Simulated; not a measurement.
# Au2SrSi2SEu, PBE: a self-consistent calculation at fixed positions

Program: an electronic-structure code (development build), plane waves with its own PAW datasets. The cell is a stack of two films. It was generated, and needn't be a real material.

## Input

Lengths are in Å, energies in eV and positions fractional. Keys for the starting density, mixing and convergence are left out.

```yaml
crystal:
  lattice:
    - [4.198638, -0.020001, -0.039742]
    - [-0.020001, 4.177484, -0.031346]
    - [-0.079831, -0.062966, 8.337974]
  atoms:
    - { symbol: Au, position: [0.276922, 0.429671, 0.085178] }
    - { symbol: Au, position: [0.827551, 0.90479, 0.069902] }
    - { symbol: Sr, position: [0.819657, 0.42122, 0.376284] }
    - { symbol: Si, position: [0.323929, 0.901785, 0.53406] }
    - { symbol: Si, position: [0.29945, 0.926592, 0.208096] }
    - { symbol: S, position: [0.574692, 0.350726, 0.792001] }
    - { symbol: Eu, position: [0.067704, 0.912717, 0.788754] }
kpoints:
  mp_grid: { grid: [4, 4, 2], shift: [0.5, 0.0, 0.0] }
magnetization:
  spin_polarized: false
scf:
  occupations: { method: fermi_dirac }
  lower_state_search: "off"
hamiltonian:
  pseudopotentials: { kind: paw }
  xc: pbe
basis:
  ecutwfc: 420
```

## Result

- Free energy: -40778.4361 eV per cell, -5825.4909 eV per atom (its zero depends on the PAW datasets)
- Energy extrapolated to zero smearing: -40778.0294 eV per cell
- Valence electrons: 79
- k-points at the start of the run: 16
- Spin: not polarised

Electrons near each atom are the smooth valence density's integral over a sphere (radii in Å: Au 1.40, Sr 1.40, Si 1.40, S 1.32, Eu 1.40). The spheres may overlap, only waves up to 11 Å⁻¹ are summed, and the values aren't ionic charges.

| Atom | Electrons |
|---|---|
| Au 1 | 18.14 |
| Au 2 | 18.17 |
| Sr 3 | 8.11 |
| Si 4 | 3.28 |
| Si 5 | 4.02 |
| S 6 | 5.26 |
| Eu 7 | 15.03 |

Long-wave Fourier components of the smooth valence density, as its integral over the cell times exp(-iG·r), in electrons:

| h k l | d, Å | Re | Im |
|---|---|---|---|
| 0 0 1 | 8.336 | 27.7 | -5.05 |
| 1 0 0 | 4.198 | 13.2 | -2.89 |
| 0 1 0 | 4.177 | 4.97 | 4.29 |
| 0 0 2 | 4.168 | 2.30 | -12.0 |
| 1 0 -1 | 3.779 | 0.70 | -8.03 |
| 0 1 -1 | 3.757 | 8.10 | -7.66 |
| 1 0 1 | 3.721 | 8.10 | 0.18 |
| 0 1 1 | 3.712 | -0.17 | 15.1 |
| 1 0 -2 | 2.986 | 2.96 | 0.97 |
| 1 -1 0 | 2.975 | 17.4 | 0.44 |
| 0 1 -2 | 2.973 | -6.96 | -0.65 |
| 1 1 0 | 2.947 | 7.99 | 18.3 |
| 1 0 2 | 2.930 | -9.05 | 6.29 |
| 0 1 2 | 2.928 | -2.80 | -0.54 |

This state isn't known to be the ground state.
